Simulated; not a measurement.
# PdIn2Cl6, HSE06: a self-consistent calculation at fixed positions

Program: an electronic-structure code (development build), plane waves with its own PAW datasets. The cell is a known structure type with other elements put in, at an estimated volume. It was generated, and needn't be a real material.

## Input

Lengths are in Å, energies in eV and positions fractional. Keys for the starting density, mixing and convergence are left out.

```yaml
crystal:
  lattice:
    - [0.0, 4.758557, 4.758557]
    - [4.758557, 0.0, 4.758557]
    - [4.758557, 4.758557, 0.0]
  atoms:
    - { symbol: Pd, position: [0.0, 0.0, 0.0] }
    - { symbol: In, position: [0.25, 0.25, 0.25] }
    - { symbol: In, position: [0.75, 0.75, 0.75] }
    - { symbol: Cl, position: [0.76, 0.24, 0.24] }
    - { symbol: Cl, position: [0.24, 0.76, 0.24] }
    - { symbol: Cl, position: [0.24, 0.76, 0.76] }
    - { symbol: Cl, position: [0.76, 0.24, 0.76] }
    - { symbol: Cl, position: [0.24, 0.24, 0.76] }
    - { symbol: Cl, position: [0.76, 0.76, 0.24] }
kpoints:
  mp_grid: { grid: [2, 2, 2], shift: [0, 0, 0] }
magnetization:
  spin_polarized: false
scf:
  occupations: { method: fermi_dirac }
hamiltonian:
  pseudopotentials: { kind: paw }
  xc: hse06
basis:
  ecutwfc: 420
```

## Result

The hybrid ran on the mesh above. Its free energy and density were then corrected to a 4×4×4 mesh, by adding the change that a PBE run showed between the two meshes.

- Free energy: -24664.9360 eV per cell, -2740.5484 eV per atom (its zero depends on the PAW datasets)
- Valence electrons: 86
- k-points at the start of the run: 3
- Spin: not polarised

Electrons near each atom are the smooth valence density's integral over a sphere (radii in Å: Pd 1.40, In 1.40, Cl 1.28). The spheres may overlap, only waves up to 11 Å⁻¹ are summed, and the values aren't ionic charges.

| Atom | Electrons |
|---|---|
| Pd 1 | 17.66 |
| In 2 | 11.21 |
| In 3 | 11.21 |
| Cl 4 | 6.23 |
| Cl 5 | 6.23 |
| Cl 6 | 6.23 |
| Cl 7 | 6.23 |
| Cl 8 | 6.23 |
| Cl 9 | 6.23 |

Long-wave Fourier components of the smooth valence density, as its integral over the cell times exp(-iG·r), in electrons:

| h k l | d, Å | Re | Im |
|---|---|---|---|
| 0 0 1 | 5.495 | 17.6 | 0.00 |
| 0 1 0 | 5.495 | 17.6 | 0.00 |
| 1 0 0 | 5.495 | 17.6 | 0.00 |
| 1 1 1 | 5.495 | 17.6 | 0.00 |
| 0 1 1 | 4.759 | 5.20 | 0.00 |
| 1 0 1 | 4.759 | 5.20 | 0.00 |
| 1 1 0 | 4.759 | 5.20 | 0.00 |
| 1 2 1 | 3.365 | 20.8 | 0.00 |
| 2 1 1 | 3.365 | 20.8 | 0.00 |
| 0 1 -1 | 3.365 | 20.8 | 0.00 |
| 1 0 -1 | 3.365 | 20.8 | 0.00 |
| 1 1 2 | 3.365 | 20.8 | 0.00 |
| 1 -1 0 | 3.365 | 20.8 | 0.00 |
| 0 1 2 | 2.869 | 10.6 | 0.00 |

This state isn't known to be the ground state.
